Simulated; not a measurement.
# Sm2Te2, PBE: a self-consistent calculation at fixed positions

Program: an electronic-structure code (development build), plane waves with its own PAW datasets. The cell is strained, with displaced atoms. It was generated, and needn't be a real material.

## Input

Lengths are in Å, energies in eV and positions fractional. Keys for the starting density, mixing and convergence are left out.

```yaml
crystal:
  lattice:
    - [-3.114853, 6.282941, 3.128306]
    - [3.467517, 0.030943, 3.419083]
    - [3.501189, 3.336003, -0.002729]
  atoms:
    - { symbol: Sm, position: [0.97093, 0.003106, 0.022542] }
    - { symbol: Sm, position: [0.480713, 0.465126, 0.052323] }
    - { symbol: Te, position: [0.237706, 0.725327, 0.508047] }
    - { symbol: Te, position: [0.751508, 0.268472, 0.502848] }
kpoints:
  mp_grid: { grid: [3, 5, 5], shift: [0.0, 0.5, 0.0] }
magnetization:
  spin_polarized: false
scf:
  occupations: { method: fermi_dirac }
  lower_state_search: "off"
hamiltonian:
  pseudopotentials: { kind: paw }
  xc: pbe
basis:
  ecutwfc: 420
```

## Result

- Free energy: -30445.8058 eV per cell, -7611.4514 eV per atom (its zero depends on the PAW datasets)
- Energy extrapolated to zero smearing: -30444.9163 eV per cell
- Valence electrons: 64
- k-points at the start of the run: 38
- Spin: not polarised

Electrons near each atom are the smooth valence density's integral over a sphere (radii in Å: Sm 1.40, Te 1.40). The spheres may overlap, only waves up to 11 Å⁻¹ are summed, and the values aren't ionic charges.

| Atom | Electrons |
|---|---|
| Sm 1 | 13.66 |
| Sm 2 | 13.64 |
| Te 3 | 14.17 |
| Te 4 | 14.20 |

Long-wave Fourier components of the smooth valence density, as the integral over the cell of the density times exp(-iG·r), in electrons:

| h k l | d, Å | Re | Im |
|---|---|---|---|
| 1 0 0 | 7.287 | 1.13 | 0.89 |
| 0 1 1 | 4.172 | 2.78 | -0.62 |
| 0 1 0 | 4.102 | -2.94 | -2.69 |
| 1 0 1 | 4.023 | -0.40 | 2.72 |
| 0 0 1 | 3.922 | -2.21 | -4.22 |
| 1 1 1 | 3.909 | -1.24 | -0.09 |
| 1 -1 0 | 3.863 | -1.71 | 0.77 |
| 2 0 0 | 3.644 | -2.32 | 4.66 |
| 1 -1 -1 | 3.389 | 39.3 | 6.49 |
| 1 1 0 | 3.343 | 38.7 | 5.83 |
| 2 0 1 | 3.224 | 38.1 | 1.92 |
| 1 0 -1 | 3.073 | -0.72 | -1.13 |
| 2 1 1 | 3.000 | -3.96 | 0.41 |
| 2 -1 0 | 2.984 | 0.29 | 3.12 |

This state isn't known to be the ground state. Spin polarisation was switched off, and a magnetic state may lie much lower.
